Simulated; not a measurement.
# PtCl4Sr2, PBE: a self-consistent calculation at fixed positions

Program: an electronic-structure code (development build), plane waves with its own PAW datasets. The cell is a known structure type with other elements put in, at an estimated volume. It was generated, and needn't be a real material.

## Input

Lengths are in Å, energies in eV and positions fractional. Keys for the starting density, mixing and convergence are left out.

```yaml
crystal:
  lattice:
    - [6.992923, 0.0, 0.0]
    - [0.0, 6.992923, 0.0]
    - [0.0, 0.0, 4.112379]
  atoms:
    - { symbol: Pt, position: [0.5, 0.5, 0.5] }
    - { symbol: Cl, position: [0.737, 0.263, 0.5] }
    - { symbol: Cl, position: [0.737, 0.737, 0.5] }
    - { symbol: Cl, position: [0.263, 0.737, 0.5] }
    - { symbol: Cl, position: [0.263, 0.263, 0.5] }
    - { symbol: Sr, position: [0.0, 0.5, 0.0] }
    - { symbol: Sr, position: [0.5, 0.0, 0.0] }
kpoints:
  mp_grid: { grid: [3, 3, 5], shift: [0.0, 0.0, 0.5] }
magnetization:
  spin_polarized: false
scf:
  occupations: { method: methfessel_paxton, width: 0.02 }
  lower_state_search: "off"
hamiltonian:
  pseudopotentials: { kind: paw }
  xc: pbe
basis:
  ecutwfc: 420
```

## Result

- Free energy: -23938.6419 eV per cell, -3419.8060 eV per atom (its zero depends on the PAW datasets)
- Energy extrapolated to zero smearing: -23938.6416 eV per cell
- Valence electrons: 66
- k-points at the start of the run: 9
- Spin: not polarised

Electrons near each atom are the smooth valence density's integral over a sphere (radii in Å: Pt 1.40, Cl 1.28, Sr 1.40). The spheres may overlap, only waves up to 11 Å⁻¹ are summed, and the values aren't ionic charges.

| Atom | Electrons |
|---|---|
| Pt 1 | 17.20 |
| Cl 2 | 6.31 |
| Cl 3 | 6.31 |
| Cl 4 | 6.31 |
| Cl 5 | 6.31 |
| Sr 6 | 7.92 |
| Sr 7 | 7.92 |

Long-wave Fourier components of the smooth valence density, as its integral over the cell times exp(-iG·r), in electrons:

| h k l | d, Å | Re | Im |
|---|---|---|---|
| 0 1 0 | 6.993 | -18.3 | 0.00 |
| 1 0 0 | 6.993 | -18.3 | 0.00 |
| 1 1 0 | 4.945 | 1.17 | 0.00 |
| 1 -1 0 | 4.945 | 1.17 | 0.00 |
| 0 0 1 | 4.112 | -21.0 | 0.00 |
| 0 1 1 | 3.545 | 13.7 | 0.00 |
| 0 1 -1 | 3.545 | 13.7 | 0.00 |
| 1 0 1 | 3.545 | 13.7 | 0.00 |
| 1 0 -1 | 3.545 | 13.7 | 0.00 |
| 0 2 0 | 3.497 | 6.54 | 0.00 |
| 2 0 0 | 3.497 | 6.54 | 0.00 |
| 1 1 1 | 3.162 | -21.2 | 0.00 |
| 1 1 -1 | 3.162 | -21.2 | 0.00 |
| 1 -1 1 | 3.162 | -21.2 | 0.00 |

This state isn't known to be the ground state.
